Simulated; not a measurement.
# Yb2Ge4Pd4, r2SCAN: a self-consistent calculation at fixed positions

Program: an electronic-structure code (development build), plane waves with its own PAW datasets. The cell is strained, with displaced atoms. It was generated, and needn't be a real material.

## Input

Lengths are in Å, energies in eV and positions fractional. Keys for the starting density, mixing and convergence are left out.

```yaml
crystal:
  lattice:
    - [-2.099956, 6.167821, 4.930573]
    - [4.101886, 0.03553, -0.08765]
    - [2.171015, 2.161641, -5.03597]
  atoms:
    - { symbol: Yb, position: [0.001114, 0.044877, 0.996827] }
    - { symbol: Yb, position: [0.55729, 0.004931, 0.531702] }
    - { symbol: Ge, position: [0.15126, 0.411305, 0.4246] }
    - { symbol: Ge, position: [0.718044, 0.417058, 0.931001] }
    - { symbol: Ge, position: [0.298052, 0.579508, 0.107112] }
    - { symbol: Ge, position: [0.801206, 0.655387, 0.555333] }
    - { symbol: Pd, position: [0.39069, 0.216087, 0.888755] }
    - { symbol: Pd, position: [0.894691, 0.270908, 0.363543] }
    - { symbol: Pd, position: [0.123228, 0.735426, 0.684359] }
    - { symbol: Pd, position: [0.631872, 0.756225, 0.13644] }
kpoints:
  mp_grid: { grid: [3, 5, 4], shift: [0.5, 0.5, 0.5] }
magnetization:
  spin_polarized: false
scf:
  occupations: { method: fermi_dirac, width: 0.0606 }
  lower_state_search: standard
hamiltonian:
  pseudopotentials: { kind: paw }
  xc: r2scan
basis:
  ecutwfc: 500
```

## Result

- Free energy: -72770.4669 eV per cell, -7277.0467 eV per atom (its zero depends on the PAW datasets)
- Energy extrapolated to zero smearing: -72770.4172 eV per cell
- Valence electrons: 176
- k-points at the start of the run: 30
- Spin: not polarised

Electrons near each atom are the smooth valence density's integral over a sphere (radii in Å: Yb 1.40, Ge 1.40, Pd 1.40). The spheres may overlap, only waves up to 11 Å⁻¹ are summed, and the values aren't ionic charges.

| Atom | Electrons |
|---|---|
| Yb 1 | 22.13 |
| Yb 2 | 22.10 |
| Ge 3 | 14.06 |
| Ge 4 | 13.52 |
| Ge 5 | 13.38 |
| Ge 6 | 13.69 |
| Pd 7 | 17.43 |
| Pd 8 | 18.12 |
| Pd 9 | 17.66 |
| Pd 10 | 17.64 |

Long-wave Fourier components of the smooth valence density, as its integral over the cell times exp(-iG·r), in electrons:

| h k l | d, Å | Re | Im |
|---|---|---|---|
| 1 0 0 | 7.612 | 7.56 | 10.1 |
| 0 0 1 | 5.242 | 4.41 | 1.41 |
| 1 0 -1 | 4.961 | -13.2 | -6.47 |
| 1 0 1 | 3.873 | 5.51 | -11.3 |
| 1 -1 -1 | 3.845 | -1.90 | -3.00 |
| 2 0 0 | 3.806 | 6.31 | -15.0 |
| 0 1 0 | 3.734 | 2.25 | -2.29 |
| 0 1 1 | 3.671 | -1.92 | 3.04 |
| 1 -1 0 | 3.577 | -3.35 | 11.5 |
| 2 0 -1 | 3.549 | -5.45 | 10.2 |
| 2 -1 -1 | 3.235 | -0.48 | 6.81 |
| 1 1 0 | 3.166 | -9.59 | 0.85 |
| 1 1 1 | 2.945 | 21.3 | -9.64 |
| 2 -1 0 | 2.897 | 18.7 | 8.28 |

This state isn't known to be the ground state.
